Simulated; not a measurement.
# Nd3In, PBE: a self-consistent calculation at fixed positions

Program: an electronic-structure code (development build), plane waves with its own PAW datasets. The cell is a known structure type with other elements put in, then strained and with its atoms displaced. It was generated, and needn't be a real material.

## Input

Lengths are in Å, energies in eV and positions fractional. Keys for the starting density, mixing and convergence are left out.

```yaml
crystal:
  lattice:
    - [5.069728, 0.05457, -0.027755]
    - [0.05457, 4.908163, -0.00772]
    - [-0.027755, -0.00772, 5.088896]
  atoms:
    - { symbol: Nd, position: [0.950621, 0.529329, 0.484214] }
    - { symbol: Nd, position: [0.478838, 0.012208, 0.535324] }
    - { symbol: Nd, position: [0.489169, 0.546783, 0.973975] }
    - { symbol: In, position: [0.068826, 0.9967, 0.980242] }
kpoints:
  mp_grid: { grid: [4, 4, 4], shift: [0.0, 0.5, 0.5] }
magnetization:
  spin_polarized: false
scf:
  occupations: { method: fermi_dirac }
  lower_state_search: "off"
hamiltonian:
  pseudopotentials: { kind: paw }
  xc: pbe
basis:
  ecutwfc: 420
```

## Result

- Free energy: -27586.6779 eV per cell, -6896.6695 eV per atom (its zero depends on the PAW datasets)
- Energy extrapolated to zero smearing: -27585.8519 eV per cell
- Valence electrons: 55
- k-points at the start of the run: 32
- Spin: not polarised

Electrons near each atom are the smooth valence density's integral over a sphere (radii in Å: Nd 1.40, In 1.40). The spheres may overlap, only waves up to 11 Å⁻¹ are summed, and the values aren't ionic charges.

| Atom | Electrons |
|---|---|
| Nd 1 | 11.56 |
| Nd 2 | 11.61 |
| Nd 3 | 11.61 |
| In 4 | 11.52 |

Long-wave Fourier components of the smooth valence density, as its integral over the cell times exp(-iG·r), in electrons:

| h k l | d, Å | Re | Im |
|---|---|---|---|
| 0 0 1 | 5.089 | 0.27 | 4.31 |
| 1 0 0 | 5.069 | -1.19 | -3.37 |
| 0 1 0 | 4.907 | 0.83 | 4.30 |
| 1 0 -1 | 3.611 | -0.81 | -2.76 |
| 1 0 1 | 3.572 | 1.29 | -8.35 |
| 1 1 0 | 3.565 | -0.01 | -6.72 |
| 0 1 -1 | 3.538 | 1.41 | -0.76 |
| 0 1 1 | 3.527 | 1.15 | 3.87 |
| 1 -1 0 | 3.488 | 0.60 | -6.26 |
| 1 1 -1 | 2.933 | 24.5 | -4.24 |
| 1 1 1 | 2.906 | 25.5 | -2.09 |
| 1 -1 -1 | 2.884 | 23.4 | 2.22 |
| 1 -1 1 | 2.870 | 23.3 | 4.11 |
| 0 0 2 | 2.544 | 20.8 | 1.99 |

This state isn't known to be the ground state.
